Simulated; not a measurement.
# VF6Cs2, r2SCAN: a self-consistent calculation at fixed positions

Program: an electronic-structure code (development build), plane waves with its own PAW datasets. The cell is a known structure type with other elements put in, at an estimated volume. It was generated, and needn't be a real material.

## Input

Lengths are in Å, energies in eV and positions fractional. Keys for the starting density, mixing and convergence are left out.

```yaml
crystal:
  lattice:
    - [3.189149, 5.523766, 0.0]
    - [-3.189149, 5.523766, 0.0]
    - [0.0, 0.0, 4.985222]
  atoms:
    - { symbol: V, position: [0.0, 0.0, 0.0], spin: 2.0 }
    - { symbol: F, position: [0.16, 0.68, 0.198] }
    - { symbol: F, position: [0.16, 0.16, 0.198] }
    - { symbol: F, position: [0.68, 0.16, 0.198] }
    - { symbol: F, position: [0.84, 0.32, 0.802] }
    - { symbol: F, position: [0.32, 0.84, 0.802] }
    - { symbol: F, position: [0.84, 0.84, 0.802] }
    - { symbol: Cs, position: [0.3333, 0.3334, 0.692] }
    - { symbol: Cs, position: [0.6667, 0.6666, 0.308] }
kpoints:
  mp_grid: { grid: [3, 3, 4], shift: [0.0, 0.0, 0.0] }
magnetization:
  spin_polarized: true
scf:
  occupations: { method: gaussian, width: 0.1508 }
hamiltonian:
  pseudopotentials: { kind: paw }
  xc: r2scan
basis:
  ecutwfc: 500
```

## Result

- Free energy: -19157.5493 eV per cell, -2128.6166 eV per atom (its zero depends on the PAW datasets)
- Energy extrapolated to zero smearing: -19157.5493 eV per cell
- Valence electrons: 73
- k-points at the start of the run: 14
- Spin: collinear
- Total spin moment of the cell: about 1.0 μB

Electrons near each atom are the smooth valence density's integral over a sphere (radii in Å: V 1.40, F 0.96, Cs 1.40). The spheres may overlap, only waves up to 11 Å⁻¹ are summed, and the values aren't ionic charges. The spin moments are the program's own, from other spheres that don't overlap.

| Atom | Electrons | Spin moment, μB |
|---|---|---|
| V 1 | 12.11 | 0.90 |
| F 2 | 6.67 | -0.01 |
| F 3 | 6.67 | -0.01 |
| F 4 | 6.67 | -0.01 |
| F 5 | 6.67 | -0.01 |
| F 6 | 6.67 | -0.01 |
| F 7 | 6.67 | -0.01 |
| Cs 8 | 6.69 | 0.00 |
| Cs 9 | 6.69 | 0.00 |

Long-wave Fourier components of the smooth valence density, as the integral over the cell of the density times exp(-iG·r), in electrons:

| h k l | d, Å | Re | Im |
|---|---|---|---|
| 0 1 0 | 5.524 | 13.0 | 0.00 |
| 1 0 0 | 5.524 | 13.0 | 0.00 |
| 1 1 0 | 5.524 | 13.0 | 0.00 |
| 0 0 1 | 4.985 | 18.8 | 0.00 |
| 0 1 1 | 3.701 | 11.0 | 0.00 |
| 0 1 -1 | 3.701 | 15.1 | 0.00 |
| 1 0 1 | 3.701 | 11.0 | 0.00 |
| 1 0 -1 | 3.701 | 15.1 | 0.00 |
| 1 1 1 | 3.701 | 15.1 | 0.00 |
| 1 1 -1 | 3.701 | 11.0 | 0.00 |
| 1 2 0 | 3.189 | 3.88 | 0.00 |
| 1 -1 0 | 3.189 | 3.88 | 0.00 |
| 2 1 0 | 3.189 | 3.88 | 0.00 |
| 0 2 0 | 2.762 | -10.5 | 0.00 |

This state isn't known to be the ground state.
